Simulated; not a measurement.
# As8Sr6, PBEsol: a self-consistent calculation at fixed positions

Program: an electronic-structure code (development build), plane waves with its own PAW datasets. The cell is strained, with displaced atoms. It was generated, and needn't be a real material.

## Input

Lengths are in Å, energies in eV and positions fractional. Keys for the starting density, mixing and convergence are left out.

```yaml
crystal:
  lattice:
    - [-7.251146, 0.018241, 2.941255]
    - [-0.024991, 0.017477, 5.820387]
    - [-0.023951, 8.699107, 2.93638]
  atoms:
    - { symbol: As, position: [0.845157, 0.851485, 0.975393] }
    - { symbol: As, position: [0.17893, 0.606458, 0.999285] }
    - { symbol: As, position: [0.683643, 0.890977, 0.513031] }
    - { symbol: As, position: [0.337921, 0.067861, 0.503179] }
    - { symbol: As, position: [0.298368, 0.391125, 0.887751] }
    - { symbol: As, position: [0.663456, 0.545249, 0.177156] }
    - { symbol: As, position: [0.17221, 0.966157, 0.361089] }
    - { symbol: As, position: [0.836966, 0.50649, 0.66083] }
    - { symbol: Sr, position: [0.998007, 0.247678, 0.009726] }
    - { symbol: Sr, position: [0.511084, 0.495697, 0.485431] }
    - { symbol: Sr, position: [0.500658, 0.1073, 0.16157] }
    - { symbol: Sr, position: [0.490987, 0.804419, 0.836398] }
    - { symbol: Sr, position: [0.022813, 0.837554, 0.661297] }
    - { symbol: Sr, position: [0.991337, 0.551918, 0.330392] }
kpoints:
  mp_grid: { grid: [3, 4, 2], shift: [0.5, 0.0, 0.0] }
magnetization:
  spin_polarized: false
scf:
  occupations: { method: fermi_dirac, width: 0.095 }
  lower_state_search: "off"
hamiltonian:
  pseudopotentials: { kind: paw }
  xc: pbesol
basis:
  ecutwfc: 420
```

## Result

- Free energy: -59464.3774 eV per cell, -4247.4555 eV per atom (its zero depends on the PAW datasets)
- Energy extrapolated to zero smearing: -59464.3654 eV per cell
- Valence electrons: 180
- k-points at the start of the run: 14
- Spin: not polarised

Electrons near each atom are the smooth valence density's integral over a sphere (radii in Å: As 1.40, Sr 1.40). The spheres may overlap, only waves up to 11 Å⁻¹ are summed, and the values aren't ionic charges.

| Atom | Electrons |
|---|---|
| As 1 | 14.10 |
| As 2 | 15.46 |
| As 3 | 14.40 |
| As 4 | 14.27 |
| As 5 | 15.47 |
| As 6 | 14.08 |
| As 7 | 14.29 |
| As 8 | 14.37 |
| Sr 9 | 8.16 |
| Sr 10 | 8.12 |
| Sr 11 | 8.15 |
| Sr 12 | 8.09 |
| Sr 13 | 8.20 |
| Sr 14 | 8.11 |

Long-wave Fourier components of the smooth valence density, as the integral over the cell of the density times exp(-iG·r), in electrons:

| h k l | d, Å | Re | Im |
|---|---|---|---|
| 0 0 1 | 8.690 | 0.58 | -0.29 |
| 1 0 0 | 7.238 | 3.28 | -2.35 |
| 1 0 1 | 5.569 | 10.2 | 0.01 |
| 1 0 -1 | 5.555 | 11.9 | -10.5 |
| 1 1 1 | 5.181 | -6.63 | 21.7 |
| 1 1 0 | 5.161 | -26.5 | -0.35 |
| 0 1 1 | 5.150 | -31.1 | -8.21 |
| 0 1 0 | 5.136 | -5.65 | 23.3 |
| 0 0 2 | 4.345 | 35.6 | 4.64 |
| 1 1 2 | 3.970 | -23.6 | 30.0 |
| 0 1 2 | 3.953 | 18.3 | 15.0 |
| 1 1 -1 | 3.944 | 19.8 | 35.9 |
| 0 1 -1 | 3.935 | -20.4 | 5.91 |
| 1 0 2 | 3.730 | 34.9 | -7.87 |

This state isn't known to be the ground state.
